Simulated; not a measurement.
# Cl2H8Na4, r2SCAN: a self-consistent calculation at fixed positions

Program: an electronic-structure code (development build), plane waves with its own PAW datasets. The cell is a slab in vacuum. It was generated, and needn't be a real material.

## Input

Lengths are in Å, energies in eV and positions fractional. Keys for the starting density, mixing and convergence are left out.

```yaml
crystal:
  lattice:
    - [7.819157, 0.0, 0.0]
    - [0.001489, 7.586189, 0.0]
    - [0.0, 0.0, 19.62694456]
  atoms:
    - { symbol: Cl, position: [0.020064, 0.445752, 0.5593121] }
    - { symbol: Cl, position: [0.473253, 0.90463, 0.56692189] }
    - { symbol: H, position: [0.019459, 0.594765, 0.55793795] }
    - { symbol: H, position: [0.50447, 0.384108, 0.43307811] }
    - { symbol: H, position: [0.012929, 0.17341, 0.55771593] }
    - { symbol: H, position: [0.500774, 0.897894, 0.47191485] }
    - { symbol: H, position: [0.189342, 0.40964, 0.55723576] }
    - { symbol: H, position: [0.665366, 0.886369, 0.54859111] }
    - { symbol: H, position: [0.273251, 0.871821, 0.56211571] }
    - { symbol: H, position: [0.773512, 0.381637, 0.56161635] }
    - { symbol: Na, position: [0.234956, 0.159483, 0.46498217] }
    - { symbol: Na, position: [0.726942, 0.178274, 0.46102791] }
    - { symbol: Na, position: [0.23952, 0.681851, 0.46060453] }
    - { symbol: Na, position: [0.725819, 0.658998, 0.47211622] }
kpoints:
  mp_grid: { grid: [3, 3, 1], shift: [0.0, 0.0, 0.0] }
magnetization:
  spin_polarized: false
scf:
  occupations: { method: fermi_dirac }
  lower_state_search: "off"
hamiltonian:
  pseudopotentials: { kind: paw }
  xc: r2scan
efield:
  axis: 3
  dipole_correction: true
basis:
  ecutwfc: 500
```

## Result

- Free energy: -8239.6809 eV per cell, -588.5486 eV per atom (its zero depends on the PAW datasets)
- Energy extrapolated to zero smearing: -8239.6532 eV per cell
- Valence electrons: 58
- k-points at the start of the run: 5
- Spin: not polarised

Electrons near each atom are the smooth valence density's integral over a sphere (radii in Å: Cl 1.28, H 0.66, Na 1.40). The spheres may overlap, only waves up to 11 Å⁻¹ are summed, and the values aren't ionic charges.

| Atom | Electrons |
|---|---|
| Cl 1 | 6.69 |
| Cl 2 | 6.30 |
| H 3 | 1.04 |
| H 4 | 0.57 |
| H 5 | 0.58 |
| H 6 | 0.57 |
| H 7 | 0.74 |
| H 8 | 0.66 |
| H 9 | 0.64 |
| H 10 | 0.57 |
| Na 11 | 8.13 |
| Na 12 | 8.13 |
| Na 13 | 8.13 |
| Na 14 | 8.15 |

Long-wave Fourier components of the smooth valence density, as its integral over the cell times exp(-iG·r), in electrons:

| h k l | d, Å | Re | Im |
|---|---|---|---|
| 0 0 1 | 19.627 | -54.8 | -0.80 |
| 0 0 2 | 9.813 | 46.0 | 2.41 |
| 1 0 0 | 7.819 | -1.96 | -1.92 |
| 0 1 0 | 7.586 | -0.56 | 1.15 |
| 1 0 1 | 7.264 | 2.08 | 3.06 |
| 1 0 -1 | 7.264 | 1.36 | 0.25 |
| 0 1 1 | 7.076 | -0.37 | -1.22 |
| 0 1 -1 | 7.076 | 1.54 | -0.94 |
| 0 0 3 | 6.542 | -33.7 | -5.33 |
| 1 0 2 | 6.115 | -1.71 | -3.56 |
| 1 0 -2 | 6.115 | -0.53 | 1.70 |
| 0 1 2 | 6.002 | 1.03 | 1.29 |
| 0 1 -2 | 6.002 | -2.29 | 0.54 |
| 1 1 0 | 5.445 | -8.45 | -8.21 |

This state isn't known to be the ground state.
